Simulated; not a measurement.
# Ta2P2, a composed functional: a self-consistent calculation at fixed positions

Program: an electronic-structure code (development build), plane waves with its own PAW datasets. The cell is strained, with displaced atoms. It was generated, and needn't be a real material.

## Input

Lengths are in Å, energies in eV and positions fractional. Keys for the starting density, mixing and convergence are left out.

```yaml
crystal:
  lattice:
    - [0.004586, 3.363948, -0.005775]
    - [3.390265, 0.004586, -0.005579]
    - [1.706966, 1.694143, -5.775357]
  atoms:
    - { symbol: Ta, position: [0.997131, 0.022234, 0.984737] }
    - { symbol: Ta, position: [0.736745, 0.227671, 0.506239] }
    - { symbol: P, position: [0.50382, 0.493698, 0.005052] }
    - { symbol: P, position: [0.267424, 0.742299, 0.50396] }
kpoints:
  mp_grid: { grid: [4, 4, 2], shift: [0, 0, 0] }
magnetization:
  spin_polarized: false
scf:
  occupations: { method: methfessel_paxton, width: 0.2929 }
hamiltonian:
  pseudopotentials: { kind: paw }
  xc: { exchange: pbe, correlation: pbe, exx: { coeff: 0.397 } }
basis:
  ecutwfc: 420
```

## Result

The hybrid ran on the mesh above. Its free energy and density were then corrected to a 6×6×3 mesh, by adding the change that a PBE run showed between the two meshes.

- Free energy: -21372.5507 eV per cell, -5343.1377 eV per atom (its zero depends on the PAW datasets)
- Valence electrons: 36
- k-points at the start of the run: 20
- Spin: not polarised

Electrons near each atom are the smooth valence density's integral over a sphere (radii in Å: Ta 1.40, P 1.39). The spheres may overlap, only waves up to 11 Å⁻¹ are summed, and the values aren't ionic charges.

| Atom | Electrons |
|---|---|
| Ta 1 | 11.38 |
| Ta 2 | 11.40 |
| P 3 | 5.14 |
| P 4 | 5.17 |

Long-wave Fourier components of the smooth valence density, as its integral over the cell times exp(-iG·r), in electrons:

| h k l | d, Å | Re | Im |
|---|---|---|---|
| 0 0 1 | 5.770 | -0.04 | 1.41 |
| 0 1 1 | 3.256 | 4.37 | 4.63 |
| 0 1 0 | 3.250 | 5.92 | -6.09 |
| 1 0 1 | 3.232 | 5.59 | -4.10 |
| 1 0 0 | 3.227 | 4.12 | 5.20 |
| 0 0 2 | 2.885 | 15.5 | 0.51 |
| 0 1 2 | 2.547 | 4.36 | -3.75 |
| 0 1 -1 | 2.539 | 3.02 | 2.61 |
| 1 0 2 | 2.537 | 3.66 | 5.24 |
| 1 0 -1 | 2.528 | 4.76 | -4.35 |
| 1 1 1 | 2.391 | 0.07 | -0.92 |
| 1 -1 0 | 2.385 | -0.04 | 1.07 |
| 1 1 2 | 2.213 | 9.29 | 0.78 |
| 1 1 0 | 2.205 | 9.19 | 0.37 |

This state isn't known to be the ground state.
